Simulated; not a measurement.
# GdB2Ru3, PBE: a self-consistent calculation at fixed positions

Program: an electronic-structure code (development build), plane waves with its own PAW datasets. The cell is a known structure type with other elements put in, at an estimated volume. It was generated, and needn't be a real material.

## Input

Lengths are in Å, energies in eV and positions fractional. Keys for the starting density, mixing and convergence are left out.

```yaml
crystal:
  lattice:
    - [2.59740516, 4.49883403, 0.0]
    - [-2.59740516, 4.49883403, 0.0]
    - [0.0, 0.0, 3.11135671]
  atoms:
    - { symbol: Gd, position: [0.0, 0.0, 0.0], spin: 7, spin_axis: [1.0, 0.0, 0.0] }
    - { symbol: B, position: [0.3333, 0.3334, 0.0] }
    - { symbol: B, position: [0.6666, 0.6667, 0.0] }
    - { symbol: Ru, position: [0.5, 0.5, 0.5], spin: 2, spin_axis: [-0.5, 0.86602, 0.0] }
    - { symbol: Ru, position: [0.5, 0.0, 0.5], spin: 2, spin_axis: [-0.49999, -0.86603, 0.0] }
    - { symbol: Ru, position: [0.0, 0.5, 0.5], spin: 2, spin_axis: [1.0, 1.0e-05, 0.0] }
kpoints:
  mp_grid: { grid: [4, 4, 6], shift: [0.0, 0.0, 0.5] }
magnetization:
  noncollinear: true
  spin_orbit: false
scf:
  occupations: { method: fermi_dirac, width: 0.0745 }
hamiltonian:
  pseudopotentials: { kind: paw }
  xc: pbe
basis:
  ecutwfc: 420
```

## Result

- Free energy: -27281.9483 eV per cell, -4546.9914 eV per atom (its zero depends on the PAW datasets)
- Energy extrapolated to zero smearing: -27281.9138 eV per cell
- Valence electrons: 72
- k-points at the start of the run: 30
- Spin: spinor wavefunctions
- Total spin moment of the cell: about (6.7, 0.0, 0.0) μB

Electrons near each atom are the smooth valence density's integral over a sphere (radii in Å: Gd 1.40, B 1.15, Ru 1.40). The spheres may overlap, only waves up to 11 Å⁻¹ are summed, and the values aren't ionic charges. The spin moments are the program's own, under a smooth weight round each atom that overlaps its neighbours', so an atom can show some of a neighbour's spin and they needn't add up to the total.

| Atom | Electrons | Spin moment (x, y, z), μB |
|---|---|---|
| Gd 1 | 15.98 | 6.65, 0.01, 0.00 |
| B 2 | 3.32 | -0.01, 0.00, 0.00 |
| B 3 | 3.32 | -0.01, 0.00, 0.00 |
| Ru 4 | 15.79 | -0.09, 0.00, 0.00 |
| Ru 5 | 15.79 | -0.09, 0.00, 0.00 |
| Ru 6 | 15.79 | -0.09, 0.00, 0.00 |

Long-wave Fourier components of the smooth valence density, as its integral over the cell times exp(-iG·r), in electrons:

| h k l | d, Å | Re | Im |
|---|---|---|---|
| 0 1 0 | 4.499 | -1.03 | 0.00 |
| 1 0 0 | 4.499 | -1.03 | 0.00 |
| 1 1 0 | 4.499 | -1.03 | 0.00 |
| 0 0 1 | 3.111 | -16.2 | 0.00 |
| 1 -1 0 | 2.597 | 2.71 | 0.00 |
| 1 2 0 | 2.597 | 2.71 | 0.00 |
| 2 1 0 | 2.597 | 2.71 | 0.00 |
| 0 1 1 | 2.559 | 16.1 | 0.00 |
| 0 1 -1 | 2.559 | 16.1 | 0.00 |
| 1 0 1 | 2.559 | 16.1 | 0.00 |
| 1 0 -1 | 2.559 | 16.1 | 0.00 |
| 1 1 1 | 2.559 | 16.1 | 0.00 |
| 1 1 -1 | 2.559 | 16.1 | 0.00 |
| 0 2 0 | 2.249 | 27.5 | 0.00 |

This state isn't known to be the ground state.
